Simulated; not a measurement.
# K2S8Ce2Si2, PBE: a self-consistent calculation at fixed positions

Program: an electronic-structure code (development build), plane waves with its own PAW datasets. The cell is strained, with displaced atoms. It was generated, and needn't be a real material.

## Input

Lengths are in Å, energies in eV and positions fractional. Keys for the starting density, mixing and convergence are left out.

```yaml
crystal:
  lattice:
    - [6.547889, 0.016757, 0.064231]
    - [0.016939, 6.606097, 0.085709]
    - [-2.543531, 0.10089, 8.079402]
  atoms:
    - { symbol: K, position: [0.708383, 0.24944, 0.915717] }
    - { symbol: K, position: [0.294634, 0.777194, 0.094459] }
    - { symbol: S, position: [0.990337, 0.007392, 0.253702] }
    - { symbol: S, position: [0.994868, 0.47989, 0.715999] }
    - { symbol: S, position: [0.976585, 0.036371, 0.732001] }
    - { symbol: S, position: [0.014251, 0.484327, 0.269757] }
    - { symbol: Ce, position: [0.784727, 0.261149, 0.463882] }
    - { symbol: Ce, position: [0.22401, 0.746302, 0.551493] }
    - { symbol: Si, position: [0.218465, 0.251873, 0.304361] }
    - { symbol: Si, position: [0.803665, 0.745187, 0.69244] }
    - { symbol: S, position: [0.415996, 0.247793, 0.145367] }
    - { symbol: S, position: [0.571918, 0.751139, 0.819911] }
    - { symbol: S, position: [0.369686, 0.27094, 0.554816] }
    - { symbol: S, position: [0.596616, 0.756802, 0.44021] }
kpoints:
  mp_grid: { grid: [3, 3, 3], shift: [0.0, 0.0, 0.0] }
magnetization:
  spin_polarized: false
scf:
  occupations: { method: fermi_dirac }
  lower_state_search: "off"
hamiltonian:
  pseudopotentials: { kind: paw }
  xc: pbe
basis:
  ecutwfc: 420
```

## Result

- Free energy: -24733.0281 eV per cell, -1766.6449 eV per atom (its zero depends on the PAW datasets)
- Energy extrapolated to zero smearing: -24732.7140 eV per cell
- Valence electrons: 98
- k-points at the start of the run: 14
- Spin: not polarised

Electrons near each atom are the smooth valence density's integral over a sphere (radii in Å: K 1.40, S 1.32, Ce 1.40, Si 1.40). The spheres may overlap, only waves up to 11 Å⁻¹ are summed, and the values aren't ionic charges.

| Atom | Electrons |
|---|---|
| K 1 | 7.84 |
| K 2 | 7.83 |
| S 3 | 5.41 |
| S 4 | 5.53 |
| S 5 | 5.43 |
| S 6 | 5.58 |
| Ce 7 | 9.31 |
| Ce 8 | 9.27 |
| Si 9 | 4.42 |
| Si 10 | 4.05 |
| S 11 | 5.41 |
| S 12 | 5.48 |
| S 13 | 5.46 |
| S 14 | 5.41 |

Long-wave Fourier components of the smooth valence density, as its integral over the cell times exp(-iG·r), in electrons:

| h k l | d, Å | Re | Im |
|---|---|---|---|
| 0 0 1 | 8.102 | -15.3 | 0.72 |
| 0 1 0 | 6.604 | -0.07 | -2.66 |
| 1 0 0 | 6.265 | 4.50 | -0.54 |
| 1 0 -1 | 5.848 | 3.53 | 0.18 |
| 0 1 1 | 5.186 | -2.25 | -1.71 |
| 0 1 -1 | 5.055 | 8.42 | 0.21 |
| 1 1 0 | 4.574 | 13.5 | -2.94 |
| 1 -1 0 | 4.517 | -14.2 | 3.30 |
| 1 -1 -1 | 4.394 | 1.32 | -2.54 |
| 1 0 1 | 4.378 | -14.8 | 0.17 |
| 1 1 -1 | 4.363 | 1.01 | -0.25 |
| 0 0 2 | 4.051 | 1.42 | -3.57 |
| 1 0 -2 | 3.969 | 5.52 | 0.89 |
| 1 1 1 | 3.688 | 2.50 | 1.16 |

This state isn't known to be the ground state.
